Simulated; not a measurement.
# YNi2Si2, PBE0: a self-consistent calculation at fixed positions

Program: an electronic-structure code (development build), plane waves with its own PAW datasets. The cell is a known structure type with other elements put in, then strained and with its atoms displaced. It was generated, and needn't be a real material.

## Input

Lengths are in Å, energies in eV and positions fractional. Keys for the starting density, mixing and convergence are left out.

```yaml
crystal:
  lattice:
    - [0.045931, 4.057069, -0.002487]
    - [4.154029, 0.045931, 0.010848]
    - [2.08727, 2.054414, -4.773463]
  atoms:
    - { symbol: "Y", position: [0.976038, 0.03499, 0.995621], spin: 0.0 }
    - { symbol: Ni, position: [0.770946, 0.24948, 0.490944], spin: 2.0 }
    - { symbol: Ni, position: [0.293878, 0.708107, 0.515359], spin: 2.0 }
    - { symbol: Si, position: [0.322644, 0.387352, 0.284534], spin: 0.0 }
    - { symbol: Si, position: [0.627807, 0.57366, 0.772425], spin: 0.0 }
kpoints:
  mp_grid: { grid: [5, 5, 4], shift: [0, 0, 0] }
magnetization:
  spin_polarized: true
scf:
  occupations: { method: gaussian, width: 0.1042 }
hamiltonian:
  pseudopotentials: { kind: paw }
  xc: pbe0
basis:
  ecutwfc: 420
```

## Result

- Free energy: -16802.6237 eV per cell, -3360.5247 eV per atom (its zero depends on the PAW datasets)
- Energy extrapolated to zero smearing: -16802.6234 eV per cell
- Valence electrons: 55
- k-points at the start of the run: 51
- Spin: collinear
- Total spin moment of the cell: about 1.6 μB

Electrons near each atom are the smooth valence density's integral over a sphere (radii in Å: Y 1.40, Ni 1.38, Si 1.40). The spheres may overlap, only waves up to 11 Å⁻¹ are summed, and the values aren't ionic charges. The spin moments are the program's own, from other spheres that don't overlap.

| Atom | Electrons | Spin moment, μB |
|---|---|---|
| Y 1 | 8.82 | 0.04 |
| Ni 2 | 17.95 | 0.71 |
| Ni 3 | 17.92 | 0.75 |
| Si 4 | 3.90 | 0.01 |
| Si 5 | 3.59 | 0.02 |

Long-wave Fourier components of the smooth valence density, as its integral over the cell times exp(-iG·r), in electrons:

| h k l | d, Å | Re | Im |
|---|---|---|---|
| 0 0 1 | 4.778 | -24.2 | 0.87 |
| 0 1 0 | 3.816 | -0.49 | -2.39 |
| 0 1 1 | 3.802 | 6.18 | -1.00 |
| 1 0 1 | 3.736 | 7.90 | 0.24 |
| 1 0 0 | 3.732 | 2.32 | 1.12 |
| 1 1 1 | 2.935 | -19.9 | 2.46 |
| 1 -1 0 | 2.870 | -18.4 | 10.6 |
| 0 1 -1 | 2.534 | 9.69 | -0.06 |
| 0 1 2 | 2.521 | 5.59 | -0.88 |
| 1 0 2 | 2.507 | -0.70 | 2.08 |
| 1 1 0 | 2.504 | 28.7 | -2.04 |
| 1 0 -1 | 2.503 | 4.76 | 0.86 |
| 1 1 2 | 2.498 | 28.3 | -2.74 |
| 1 -1 1 | 2.465 | 26.0 | -6.79 |

This state isn't known to be the ground state.
